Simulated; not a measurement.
# Os, r2SCAN: a self-consistent calculation at fixed positions

Program: an electronic-structure code (development build), plane waves with its own PAW datasets. The system is an isolated atom, molecule or cluster in a periodic box.

## Input

Lengths are in Å, energies in eV and positions fractional. Keys for the starting density, mixing and convergence are left out.

```yaml
crystal:
  lattice:
    - [9.056926, 0.0, 0.0]
    - [0.0, 8.833513, 0.0]
    - [0.0, 0.0, 9.911888]
  atoms:
    - { symbol: Os, position: [0.305339, 0.21275, 0.226842] }
kpoints:
  mp_grid: { grid: [1, 1, 1], shift: [0.0, 0.0, 0.0] }
magnetization:
  spin_polarized: false
scf:
  occupations: { method: fermi_dirac, width: 0.014 }
  lower_state_search: "off"
hamiltonian:
  pseudopotentials: { kind: paw }
  xc: r2scan
basis:
  ecutwfc: 500
```

## Result

- Free energy: -11386.5986 eV per cell, -11386.5986 eV per atom (its zero depends on the PAW datasets)
- Energy extrapolated to zero smearing: -11386.5986 eV per cell
- Valence electrons: 16
- k-points at the start of the run: 1
- Spin: not polarised

Electrons near each atom are the smooth valence density's integral over a sphere (radii in Å: Os 1.40). The spheres may overlap, only waves up to 11 Å⁻¹ are summed, and the values aren't ionic charges.

| Atom | Electrons |
|---|---|
| Os 1 | 13.99 |

Long-wave Fourier components of the smooth valence density, as its integral over the cell times exp(-iG·r), in electrons:

| h k l | d, Å | Re | Im |
|---|---|---|---|
| 0 0 1 | 9.912 | 2.18 | -14.9 |
| 1 0 0 | 9.057 | -5.05 | -13.9 |
| 0 1 0 | 8.834 | 3.43 | -14.4 |
| 1 0 1 | 6.686 | -13.7 | 2.81 |
| 1 0 -1 | 6.686 | 12.3 | -6.62 |
| 0 1 1 | 6.595 | -12.9 | -5.16 |
| 0 1 -1 | 6.595 | 13.9 | 1.23 |
| 1 1 0 | 6.324 | -13.7 | 1.56 |
| 1 -1 0 | 6.324 | 11.5 | -7.55 |
| 1 1 1 | 5.331 | -0.41 | 13.0 |
| 1 1 -1 | 5.331 | -3.33 | -12.6 |
| 1 -1 1 | 5.331 | -5.49 | -11.8 |
| 1 -1 -1 | 5.331 | 8.64 | 9.71 |
| 0 0 2 | 4.956 | -12.0 | -3.61 |

This state isn't known to be the ground state.
